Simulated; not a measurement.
# CsCrP2SeS6, a composed functional: a self-consistent calculation at fixed positions

Program: an electronic-structure code (development build), plane waves with its own PAW datasets. The cell is a crystal's, with a point defect. It was generated, and needn't be a real material.

## Input

Lengths are in Å, energies in eV and positions fractional. Keys for the starting density, mixing and convergence are left out.

```yaml
crystal:
  lattice:
    - [4.341299, 4.873911, -0.031076]
    - [4.279364, -4.818201, 0.091419]
    - [0.846004, 0.091637, -6.834691]
  atoms:
    - { symbol: Cs, position: [0.894501, 0.112247, 0.02048] }
    - { symbol: Cr, position: [0.508604, 0.520116, 0.51086] }
    - { symbol: P, position: [0.93431, 0.66668, 0.566206] }
    - { symbol: P, position: [0.404088, 0.041132, 0.427816] }
    - { symbol: Se, position: [0.695156, 0.661799, 0.809199] }
    - { symbol: S, position: [0.345748, 0.305707, 0.228199] }
    - { symbol: S, position: [0.860266, 0.53001, 0.34279] }
    - { symbol: S, position: [0.471339, 0.166791, 0.652081] }
    - { symbol: S, position: [0.163069, 0.585303, 0.73533] }
    - { symbol: S, position: [0.427015, 0.811134, 0.275145] }
    - { symbol: S, position: [0.989025, 0.006016, 0.478883] }
kpoints:
  mp_grid: { grid: [3, 3, 3], shift: [0.0, 0.5, 0.0] }
magnetization:
  spin_polarized: false
scf:
  occupations: { method: methfessel_paxton, width: 0.1685 }
  lower_state_search: "off"
hamiltonian:
  pseudopotentials: { kind: paw }
  xc:
    exchange: { pbe: { weight: 1.0, kappa: 0.952, mu: 0.1877 } }
    correlation: pbesol
basis:
  ecutwfc: 420
```

## Result

- Free energy: -21388.7308 eV per cell, -1944.4301 eV per atom (its zero depends on the PAW datasets)
- Energy extrapolated to zero smearing: -21388.7170 eV per cell
- Valence electrons: 85
- k-points at the start of the run: 14
- Spin: not polarised

Electrons near each atom are the smooth valence density's integral over a sphere (radii in Å: Cs 1.40, Cr 1.40, P 1.39, Se 1.40, S 1.32). The spheres may overlap, only waves up to 11 Å⁻¹ are summed, and the values aren't ionic charges.

| Atom | Electrons |
|---|---|
| Cs 1 | 6.69 |
| Cr 2 | 13.11 |
| P 3 | 5.58 |
| P 4 | 5.59 |
| Se 5 | 15.09 |
| S 6 | 5.22 |
| S 7 | 5.59 |
| S 8 | 5.63 |
| S 9 | 5.34 |
| S 10 | 5.57 |
| S 11 | 5.25 |

Long-wave Fourier components of the smooth valence density, as its integral over the cell times exp(-iG·r), in electrons:

| h k l | d, Å | Re | Im |
|---|---|---|---|
| 0 0 1 | 6.839 | -19.1 | 7.76 |
| 1 0 0 | 6.447 | -13.0 | 10.6 |
| 0 1 0 | 6.385 | -14.7 | 10.7 |
| 1 0 1 | 4.955 | -0.36 | 5.41 |
| 1 -1 0 | 4.845 | 21.6 | -5.70 |
| 0 1 1 | 4.838 | -2.89 | -11.4 |
| 0 1 -1 | 4.513 | 19.5 | 6.88 |
| 1 0 -1 | 4.465 | 21.1 | 7.27 |
| 1 1 0 | 4.281 | -0.79 | -7.72 |
| 1 -1 1 | 4.001 | -1.40 | 18.2 |
| 1 -1 -1 | 3.907 | -7.37 | 0.91 |
| 1 1 1 | 3.834 | -6.09 | -7.25 |
| 1 1 -1 | 3.454 | -6.92 | 2.90 |
| 0 0 2 | 3.419 | -0.85 | 6.05 |

This state isn't known to be the ground state.
